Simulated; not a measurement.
# O6W2, LDA with spin-orbit coupling: a self-consistent calculation at fixed positions

Program: an electronic-structure code (development build), plane waves with its own PAW datasets. The cell is strained, with displaced atoms. It was generated, and needn't be a real material.

## Input

Lengths are in Å, energies in eV and positions fractional. Keys for the starting density, mixing and convergence are left out.

```yaml
crystal:
  lattice:
    - [5.65610125, 0.05168188, 0.07049551]
    - [0.05168188, 5.57581293, -0.11756254]
    - [0.04750013, -0.07921406, 3.81429886]
  atoms:
    - { symbol: O, position: [0.25887653, 0.24955852, 0.46786308] }
    - { symbol: O, position: [0.74832641, 0.73559548, 0.52371304] }
    - { symbol: W, position: [0.23664525, 0.23938636, 0.93125944], spin: 1, spin_axis: [0.01245, -0.02076, 0.99971] }
    - { symbol: W, position: [0.76799742, 0.74815116, 0.06423111], spin: 1, spin_axis: [0.01245, -0.02076, 0.99971] }
    - { symbol: O, position: [0.98789998, 0.97623243, 0.00634808] }
    - { symbol: O, position: [0.5088184, 0.99519578, 0.9800533] }
    - { symbol: O, position: [0.50620583, 0.49090817, 0.0104487] }
    - { symbol: O, position: [0.98789717, 0.49860314, 0.00219447] }
kpoints:
  mp_grid: { grid: [3, 3, 5], shift: [0.5, 0.5, 0.0] }
magnetization:
  noncollinear: true
  spin_orbit: true
scf:
  occupations: { method: fermi_dirac }
hamiltonian:
  pseudopotentials: { kind: paw_fr }
  xc: lda
basis:
  ecutwfc: 420
```

## Result

- Free energy: -23638.4022 eV per cell, -2954.8003 eV per atom (its zero depends on the PAW datasets)
- Energy extrapolated to zero smearing: -23638.3964 eV per cell
- Valence electrons: 64
- k-points at the start of the run: 45
- Spin: spinor wavefunctions, with every site's spin moment under 0.01 μB

Electrons near each atom are the smooth valence density's integral over a sphere (radii in Å: O 0.95, W 1.40). The spheres may overlap, only waves up to 11 Å⁻¹ are summed, and the values aren't ionic charges.

| Atom | Electrons |
|---|---|
| O 1 | 5.77 |
| O 2 | 5.80 |
| W 3 | 12.86 |
| W 4 | 13.59 |
| O 5 | 5.74 |
| O 6 | 5.59 |
| O 7 | 5.54 |
| O 8 | 5.73 |

Long-wave Fourier components of the smooth valence density, as its integral over the cell times exp(-iG·r), in electrons:

| h k l | d, Å | Re | Im |
|---|---|---|---|
| 1 0 0 | 5.654 | 1.65 | 1.40 |
| 0 1 0 | 5.571 | 0.02 | 0.68 |
| 1 1 0 | 4.007 | -28.2 | 0.30 |
| 1 -1 0 | 3.931 | 27.9 | -2.46 |
| 0 0 1 | 3.811 | 26.1 | -0.02 |
| 0 1 -1 | 3.209 | -3.88 | -0.34 |
| 1 0 1 | 3.198 | 6.24 | 0.57 |
| 1 0 -1 | 3.123 | -2.78 | 1.68 |
| 0 1 1 | 3.085 | 5.08 | 1.50 |
| 2 0 0 | 2.827 | -4.54 | 1.33 |
| 1 -1 1 | 2.804 | 3.08 | -1.68 |
| 0 2 0 | 2.786 | -4.67 | 0.27 |
| 1 1 -1 | 2.779 | -4.32 | 1.57 |
| 1 1 1 | 2.745 | -2.67 | -0.10 |

This state isn't known to be the ground state.
